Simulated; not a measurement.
# S4GeSeGa2, PBE: a self-consistent calculation at fixed positions

Program: an electronic-structure code (development build), plane waves with its own PAW datasets. The cell is a known structure type with other elements put in, at an estimated volume. It was generated, and needn't be a real material.

## Input

Lengths are in Å, energies in eV and positions fractional. Keys for the starting density, mixing and convergence are left out.

```yaml
crystal:
  lattice:
    - [0.0, 5.629879, 0.0]
    - [5.629879, 0.0, 0.0]
    - [2.814939, 2.814939, -5.408112]
  atoms:
    - { symbol: S, position: [0.4, 0.4, 0.7358] }
    - { symbol: S, position: [0.6, 0.1358, 0.2642] }
    - { symbol: S, position: [0.8642, 0.8642, 0.7358] }
    - { symbol: S, position: [0.1358, 0.6, 0.2642] }
    - { symbol: Ge, position: [0.5, 0.5, 0.0] }
    - { symbol: Se, position: [0.0, 0.0, 0.0] }
    - { symbol: Ga, position: [0.75, 0.25, 0.5] }
    - { symbol: Ga, position: [0.25, 0.75, 0.5] }
kpoints:
  mp_grid: { grid: [4, 4, 4], shift: [0.0, 0.0, 0.5] }
magnetization:
  spin_polarized: false
scf:
  occupations: { method: cold, width: 0.0318 }
  lower_state_search: "off"
hamiltonian:
  pseudopotentials: { kind: paw }
  xc: pbe
basis:
  ecutwfc: 420
```

## Result

- Free energy: -20936.2921 eV per cell, -2617.0365 eV per atom (its zero depends on the PAW datasets)
- Energy extrapolated to zero smearing: -20936.2918 eV per cell
- Valence electrons: 80
- k-points at the start of the run: 11
- Spin: not polarised

Electrons near each atom are the smooth valence density's integral over a sphere (radii in Å: S 1.32, Ge 1.40, Se 1.40, Ga 1.40). The spheres may overlap, only waves up to 11 Å⁻¹ are summed, and the values aren't ionic charges.

| Atom | Electrons |
|---|---|
| S 1 | 5.39 |
| S 2 | 5.39 |
| S 3 | 5.39 |
| S 4 | 5.39 |
| Ge 5 | 13.01 |
| Se 6 | 14.83 |
| Ga 7 | 12.05 |
| Ga 8 | 12.05 |

Long-wave Fourier components of the smooth valence density, as its integral over the cell times exp(-iG·r), in electrons:

| h k l | d, Å | Re | Im |
|---|---|---|---|
| 0 0 1 | 5.408 | 1.81 | 0.00 |
| 0 1 0 | 4.994 | 0.49 | 0.00 |
| 0 1 1 | 4.994 | 0.49 | 0.00 |
| 1 0 0 | 4.994 | 0.49 | 0.00 |
| 1 0 1 | 4.994 | 0.49 | 0.00 |
| 1 1 1 | 3.981 | 3.41 | 0.00 |
| 1 -1 0 | 3.981 | 3.41 | 0.00 |
| 1 1 2 | 3.206 | 39.9 | -11.4 |
| 1 -1 1 | 3.206 | 39.9 | 11.4 |
| 1 -1 -1 | 3.206 | 39.9 | -11.4 |
| 1 1 0 | 3.206 | 39.9 | 11.4 |
| 0 1 2 | 3.036 | 2.25 | 0.00 |
| 1 0 2 | 3.036 | 2.25 | 0.00 |
| 0 1 -1 | 3.036 | 2.25 | 0.00 |

This state isn't known to be the ground state.
